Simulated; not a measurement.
# Hg4W2, r2SCAN: a self-consistent calculation at fixed positions

Program: an electronic-structure code (development build), plane waves with its own PAW datasets. The cell is a known structure type with other elements put in, then strained and with its atoms displaced. It was generated, and needn't be a real material.

## Input

Lengths are in Å, energies in eV and positions fractional. Keys for the starting density, mixing and convergence are left out.

```yaml
crystal:
  lattice:
    - [3.644741, -0.042737, 0.021107]
    - [1.897719, -6.16059, -0.149007]
    - [-0.033167, -0.14221, -5.474489]
  atoms:
    - { symbol: Hg, position: [0.444753, 0.139077, 0.872205] }
    - { symbol: Hg, position: [0.519551, 0.893297, 0.366069] }
    - { symbol: Hg, position: [0.329653, 0.383497, 0.250982] }
    - { symbol: Hg, position: [0.685445, 0.5862, 0.712694] }
    - { symbol: W, position: [0.164086, 0.802712, 0.981118] }
    - { symbol: W, position: [0.904127, 0.219684, 0.491522] }
kpoints:
  mp_grid: { grid: [5, 3, 4], shift: [0.5, 0.0, 0.5] }
magnetization:
  spin_polarized: false
scf:
  occupations: { method: fermi_dirac }
  lower_state_search: "off"
hamiltonian:
  pseudopotentials: { kind: paw }
  xc: r2scan
basis:
  ecutwfc: 500
```

## Result

- Free energy: -76095.4939 eV per cell, -12682.5823 eV per atom (its zero depends on the PAW datasets)
- Energy extrapolated to zero smearing: -76095.3930 eV per cell
- Valence electrons: 108
- k-points at the start of the run: 30
- Spin: not polarised

Electrons near each atom are the smooth valence density's integral over a sphere (radii in Å: Hg 1.40, W 1.40). The spheres may overlap, only waves up to 11 Å⁻¹ are summed, and the values aren't ionic charges.

| Atom | Electrons |
|---|---|
| Hg 1 | 18.86 |
| Hg 2 | 18.87 |
| Hg 3 | 19.05 |
| Hg 4 | 18.92 |
| W 5 | 12.27 |
| W 6 | 12.62 |

Long-wave Fourier components of the smooth valence density, as its integral over the cell times exp(-iG·r), in electrons:

| h k l | d, Å | Re | Im |
|---|---|---|---|
| 0 1 0 | 6.132 | 2.99 | -5.69 |
| 0 0 1 | 5.469 | -3.68 | -0.15 |
| 0 1 1 | 4.191 | -0.62 | -0.54 |
| 0 1 -1 | 3.979 | 7.02 | 5.14 |
| 1 1 0 | 3.516 | -14.7 | -4.90 |
| 1 0 0 | 3.470 | -27.7 | -4.86 |
| 0 2 0 | 3.066 | -4.90 | 3.12 |
| 1 0 -1 | 2.966 | 15.7 | -18.8 |
| 1 1 1 | 2.961 | 16.1 | 19.8 |
| 1 1 -1 | 2.954 | -12.3 | 15.8 |
| 1 0 1 | 2.895 | -17.4 | -14.2 |
| 1 2 0 | 2.754 | 7.99 | 4.03 |
| 0 2 1 | 2.736 | 33.7 | -6.34 |
| 0 0 2 | 2.734 | -10.6 | 20.1 |

This state isn't known to be the ground state.
